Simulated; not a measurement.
# Ni5Lu, PBE: a self-consistent calculation at fixed positions

Program: an electronic-structure code (development build), plane waves with its own PAW datasets. The cell is a known structure type with other elements put in, then strained and with its atoms displaced. It was generated, and needn't be a real material.

## Input

Lengths are in Å, energies in eV and positions fractional. Keys for the starting density, mixing and convergence are left out.

```yaml
crystal:
  lattice:
    - [2.350947, 4.209979, -0.058079]
    - [-2.416874, 4.248042, -0.072059]
    - [0.01131, -0.060782, 3.911209]
  atoms:
    - { symbol: Ni, position: [0.344291, 0.318891, 0.984595] }
    - { symbol: Ni, position: [0.745862, 0.604938, 0.9322] }
    - { symbol: Ni, position: [0.539268, 0.504981, 0.522161] }
    - { symbol: Ni, position: [0.508204, 0.009048, 0.531863] }
    - { symbol: Ni, position: [0.020558, 0.441782, 0.398838] }
    - { symbol: Lu, position: [0.009367, 0.039273, 0.046322] }
kpoints:
  mp_grid: { grid: [4, 4, 5], shift: [0.0, 0.5, 0.0] }
magnetization:
  spin_polarized: false
scf:
  occupations: { method: fermi_dirac, width: 0.056 }
  lower_state_search: "off"
hamiltonian:
  pseudopotentials: { kind: paw }
  xc: pbe
basis:
  ecutwfc: 420
```

## Result

- Free energy: -43930.3221 eV per cell, -7321.7203 eV per atom (its zero depends on the PAW datasets)
- Energy extrapolated to zero smearing: -43930.2720 eV per cell
- Valence electrons: 115
- k-points at the start of the run: 40
- Spin: not polarised

Electrons near each atom are the smooth valence density's integral over a sphere (radii in Å: Ni 1.38, Lu 1.40). The spheres may overlap, only waves up to 11 Å⁻¹ are summed, and the values aren't ionic charges.

| Atom | Electrons |
|---|---|
| Ni 1 | 18.17 |
| Ni 2 | 18.37 |
| Ni 3 | 18.14 |
| Ni 4 | 17.99 |
| Ni 5 | 18.44 |
| Lu 6 | 23.15 |

Long-wave Fourier components of the smooth valence density, as its integral over the cell times exp(-iG·r), in electrons:

| h k l | d, Å | Re | Im |
|---|---|---|---|
| 1 1 0 | 4.227 | -13.5 | -11.6 |
| 0 1 0 | 4.181 | -13.6 | -15.5 |
| 1 0 0 | 4.125 | -4.02 | 4.02 |
| 0 0 1 | 3.910 | 5.69 | -1.81 |
| 1 1 -1 | 2.915 | 11.8 | 3.15 |
| 0 1 -1 | 2.885 | 16.7 | -3.02 |
| 1 0 -1 | 2.852 | 29.7 | 15.6 |
| 0 1 1 | 2.828 | 4.33 | -5.70 |
| 1 1 1 | 2.827 | 12.0 | -0.20 |
| 1 0 1 | 2.823 | 17.0 | -20.1 |
| 1 2 0 | 2.443 | 22.8 | 9.46 |
| 2 1 0 | 2.409 | 25.2 | -9.84 |
| 1 -1 0 | 2.384 | 22.9 | -5.36 |
| 2 2 0 | 2.114 | 32.1 | -9.98 |

This state isn't known to be the ground state.
